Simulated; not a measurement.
# Nb2MnBa3O9, PBE: a self-consistent calculation at fixed positions

Program: an electronic-structure code (development build), plane waves with its own PAW datasets. The cell is disordered. It was generated, and needn't be a real material.

## Input

Lengths are in Å, energies in eV and positions fractional. Keys for the starting density, mixing and convergence are left out.

```yaml
crystal:
  lattice:
    - [6.029295, -1.595983, -0.555188]
    - [0.467878, 5.191153, -0.673572]
    - [0.262542, 1.080084, 6.821738]
  atoms:
    - { symbol: Nb, position: [0.775218, 0.815802, 0.033955] }
    - { symbol: Nb, position: [0.838476, 0.405441, 0.794287] }
    - { symbol: Mn, position: [0.199971, 0.778116, 0.014448] }
    - { symbol: Ba, position: [0.00101, 0.944108, 0.599313] }
    - { symbol: Ba, position: [0.454031, 0.734385, 0.439848] }
    - { symbol: Ba, position: [0.512307, 0.261677, 0.11882] }
    - { symbol: O, position: [0.553292, 0.130039, 0.658603] }
    - { symbol: O, position: [0.338445, 0.23133, 0.764944] }
    - { symbol: O, position: [0.218966, 0.481407, 0.819313] }
    - { symbol: O, position: [0.119421, 0.23311, 0.961237] }
    - { symbol: O, position: [0.672281, 0.322541, 0.47895] }
    - { symbol: O, position: [0.968585, 0.181763, 0.267552] }
    - { symbol: O, position: [0.156153, 0.982295, 0.264419] }
    - { symbol: O, position: [0.529148, 0.6028, 0.799967] }
    - { symbol: O, position: [0.258288, 0.249997, 0.393977] }
kpoints:
  mp_grid: { grid: [3, 4, 3], shift: [0.5, 0.5, 0.5] }
magnetization:
  spin_polarized: false
scf:
  occupations: { method: fermi_dirac }
  lower_state_search: "off"
hamiltonian:
  pseudopotentials: { kind: paw }
  xc: pbe
basis:
  ecutwfc: 420
```

## Result

- Free energy: -35936.2376 eV per cell, -2395.7492 eV per atom (its zero depends on the PAW datasets)
- Energy extrapolated to zero smearing: -35936.0008 eV per cell
- Valence electrons: 125
- k-points at the start of the run: 18
- Spin: not polarised

Electrons near each atom are the smooth valence density's integral over a sphere (radii in Å: Nb 1.40, Mn 1.40, Ba 1.40, O 0.95). The spheres may overlap, only waves up to 11 Å⁻¹ are summed, and the values aren't ionic charges.

| Atom | Electrons |
|---|---|
| Nb 1 | 11.15 |
| Nb 2 | 11.23 |
| Mn 3 | 14.32 |
| Ba 4 | 7.52 |
| Ba 5 | 7.48 |
| Ba 6 | 7.57 |
| O 7 | 5.47 |
| O 8 | 5.49 |
| O 9 | 5.54 |
| O 10 | 5.50 |
| O 11 | 5.48 |
| O 12 | 5.41 |
| O 13 | 5.54 |
| O 14 | 5.53 |
| O 15 | 5.52 |

Long-wave Fourier components of the smooth valence density, as its integral over the cell times exp(-iG·r), in electrons:

| h k l | d, Å | Re | Im |
|---|---|---|---|
| 0 0 1 | 6.882 | 15.8 | 10.2 |
| 1 0 0 | 6.163 | 1.57 | -9.82 |
| 0 1 0 | 5.191 | 3.45 | -8.07 |
| 1 0 -1 | 4.803 | 15.4 | -1.83 |
| 1 0 1 | 4.404 | 4.21 | -9.35 |
| 1 -1 0 | 4.307 | 7.20 | -8.23 |
| 0 1 1 | 4.180 | 0.23 | -1.55 |
| 0 1 -1 | 4.110 | -7.20 | 30.6 |
| 1 -1 -1 | 3.782 | -1.41 | 5.59 |
| 1 1 0 | 3.702 | 10.3 | -3.96 |
| 1 -1 1 | 3.534 | -1.04 | -5.70 |
| 0 0 2 | 3.441 | 3.64 | 6.49 |
| 1 1 -1 | 3.316 | 1.07 | 10.5 |
| 1 1 1 | 3.207 | -5.91 | -2.14 |

This state isn't known to be the ground state.
